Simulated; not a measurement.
# Fe2C2O6, PBE +U: a self-consistent calculation at fixed positions

Program: an electronic-structure code (development build), plane waves with its own PAW datasets. The cell matches entry 9014204 of the Crystallography Open Database, at 1.035 times its volume per atom.

## Input

Lengths are in Å, energies in eV and positions fractional. Keys for the starting density, mixing and convergence are left out.

```yaml
crystal:
  lattice:
    - [2.20429983, 1.27265691, 4.2555126]
    - [-2.20429983, 1.27265691, 4.2555126]
    - [0.0, -2.5453037, 4.2555126]
  atoms:
    - { symbol: Fe, position: [0.0, 0.0, 0.0] }
    - { symbol: Fe, position: [0.5, 0.5, 0.5] }
    - { symbol: C, position: [0.25, 0.25, 0.25] }
    - { symbol: C, position: [0.75, 0.75, 0.75] }
    - { symbol: O, position: [0.5401, 0.9599, 0.25] }
    - { symbol: O, position: [0.25, 0.5401, 0.9599] }
    - { symbol: O, position: [0.9599, 0.25, 0.5401] }
    - { symbol: O, position: [0.4599, 0.0401, 0.75] }
    - { symbol: O, position: [0.75, 0.4599, 0.0401] }
    - { symbol: O, position: [0.0401, 0.75, 0.4599] }
kpoints:
  mp_grid: { grid: [5, 5, 5], shift: [0.5, 0.5, 0.5] }
magnetization:
  spin_polarized: true
scf:
  occupations: { method: fermi_dirac, width: 0.0272 }
hamiltonian:
  pseudopotentials: { kind: paw }
  xc: pbe
  hubbard:
    projectors: all-electron-ortho-atomic
    sites: [{ species: Fe, l: d, u_eff: 1.86 }]
basis:
  ecutwfc: 420
```

## Result

- Free energy: -12859.8711 eV per cell, -1285.9871 eV per atom (its zero depends on the PAW datasets)
- Energy extrapolated to zero smearing: -12859.8711 eV per cell
- Valence electrons: 76
- k-points at the start of the run: 19
- Spin: collinear, with every site's spin moment under 0.01 μB

Electrons near each atom are the smooth valence density's integral over a sphere (radii in Å: Fe 1.40, C 1.06, O 0.95). The spheres may overlap, only waves up to 11 Å⁻¹ are summed, and the values aren't ionic charges.

| Atom | Electrons |
|---|---|
| Fe 1 | 17.24 |
| Fe 2 | 17.24 |
| C 3 | 6.09 |
| C 4 | 6.09 |
| O 5 | 6.09 |
| O 6 | 6.09 |
| O 7 | 6.09 |
| O 8 | 6.09 |
| O 9 | 6.09 |
| O 10 | 6.09 |

Long-wave Fourier components of the smooth valence density, as its integral over the cell times exp(-iG·r), in electrons:

| h k l | d, Å | Re | Im |
|---|---|---|---|
| 1 1 0 | 3.277 | 14.8 | 0.00 |
| 0 1 1 | 3.277 | 14.8 | 0.00 |
| 1 0 1 | 3.277 | 14.8 | 0.00 |
| 1 2 1 | 2.449 | 27.0 | 0.00 |
| 2 1 1 | 2.449 | 27.0 | 0.00 |
| 1 1 2 | 2.449 | 27.0 | 0.00 |
| 1 -1 0 | 2.204 | 11.7 | 0.00 |
| 0 1 -1 | 2.204 | 11.7 | 0.00 |
| 1 0 -1 | 2.204 | 11.7 | 0.00 |
| 2 2 2 | 2.128 | -4.28 | 0.00 |
| 1 2 0 | 1.957 | -14.3 | 0.00 |
| 2 1 0 | 1.957 | 14.3 | 0.00 |
| 0 2 1 | 1.957 | 14.3 | 0.00 |
| 2 0 1 | 1.957 | -14.3 | 0.00 |

This state isn't known to be the ground state.
